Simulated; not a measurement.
# Al7N8, PBE: a self-consistent calculation at fixed positions

Program: an electronic-structure code (development build), plane waves with its own PAW datasets. The cell is a crystal's, with a point defect. It was generated, and needn't be a real material.

## Input

Lengths are in Å, energies in eV and positions fractional. Keys for the starting density, mixing and convergence are left out.

```yaml
crystal:
  lattice:
    - [0.0, 4.35459723, 4.35459723]
    - [4.35459723, 0.0, 4.35459723]
    - [4.35459723, 4.35459723, 0.0]
  atoms:
    - { symbol: Al, position: [0.0, 0.0, 0.5] }
    - { symbol: Al, position: [0.0, 0.5, 0.0] }
    - { symbol: Al, position: [0.0, 0.5, 0.5] }
    - { symbol: Al, position: [0.5, 0.0, 0.0] }
    - { symbol: Al, position: [0.5, 0.0, 0.5] }
    - { symbol: Al, position: [0.5, 0.5, 0.0] }
    - { symbol: Al, position: [0.5, 0.5, 0.5] }
    - { symbol: "N", position: [0.127744351, 0.127744351, 0.127744351], spin: 0.75 }
    - { symbol: "N", position: [0.127744351, 0.127744351, 0.616766946], spin: 0.75 }
    - { symbol: "N", position: [0.127744351, 0.616766946, 0.127744351], spin: 0.75 }
    - { symbol: "N", position: [0.125, 0.625, 0.625] }
    - { symbol: "N", position: [0.616766946, 0.127744351, 0.127744351], spin: 0.75 }
    - { symbol: "N", position: [0.625, 0.125, 0.625] }
    - { symbol: "N", position: [0.625, 0.625, 0.125] }
    - { symbol: "N", position: [0.625, 0.625, 0.625] }
kpoints:
  mp_grid: { grid: [4, 4, 4], shift: [0.0, 0.0, 0.0] }
magnetization:
  spin_polarized: true
scf:
  occupations: { method: fermi_dirac, width: 0.0253 }
hamiltonian:
  pseudopotentials: { kind: paw }
  xc: pbe
basis:
  ecutwfc: 420
```

## Result

- Free energy: -6846.9539 eV per cell, -456.4636 eV per atom (its zero depends on the PAW datasets)
- Energy extrapolated to zero smearing: -6846.9517 eV per cell
- Valence electrons: 61
- k-points at the start of the run: 8
- Spin: collinear
- Total spin moment of the cell: about 2.9 μB

Electrons near each atom are the smooth valence density's integral over a sphere (radii in Å: Al 1.40, N 1.02). The spheres may overlap, only waves up to 11 Å⁻¹ are summed, and the values aren't ionic charges. The spin moments are the program's own, from other spheres that don't overlap.

| Atom | Electrons | Spin moment, μB |
|---|---|---|
| Al 1 | 3.53 | 0.00 |
| Al 2 | 3.53 | 0.00 |
| Al 3 | 3.53 | 0.00 |
| Al 4 | 3.53 | 0.00 |
| Al 5 | 3.53 | 0.00 |
| Al 6 | 3.53 | 0.00 |
| Al 7 | 3.51 | 0.00 |
| N 8 | 4.92 | 0.52 |
| N 9 | 4.92 | 0.52 |
| N 10 | 4.92 | 0.52 |
| N 11 | 5.18 | 0.01 |
| N 12 | 4.92 | 0.52 |
| N 13 | 5.18 | 0.01 |
| N 14 | 5.18 | 0.01 |
| N 15 | 5.18 | 0.01 |

Long-wave Fourier components of the smooth valence density, as its integral over the cell times exp(-iG·r), in electrons:

| h k l | d, Å | Re | Im |
|---|---|---|---|
| 0 0 1 | 5.028 | -2.03 | -0.23 |
| 0 1 0 | 5.028 | -2.03 | -0.23 |
| 1 0 0 | 5.028 | -2.03 | -0.23 |
| 1 1 1 | 5.028 | -2.03 | 0.23 |
| 0 1 1 | 4.355 | -1.89 | 0.00 |
| 1 0 1 | 4.355 | -1.89 | 0.00 |
| 1 1 0 | 4.355 | -1.89 | 0.00 |
| 0 1 -1 | 3.079 | -0.59 | 0.00 |
| 1 0 -1 | 3.079 | -0.59 | 0.00 |
| 1 1 2 | 3.079 | -0.59 | 0.00 |
| 1 2 1 | 3.079 | -0.59 | 0.00 |
| 1 -1 0 | 3.079 | -0.59 | 0.00 |
| 2 1 1 | 3.079 | -0.59 | 0.00 |
| 0 1 2 | 2.626 | -0.20 | 0.19 |

This state isn't known to be the ground state.
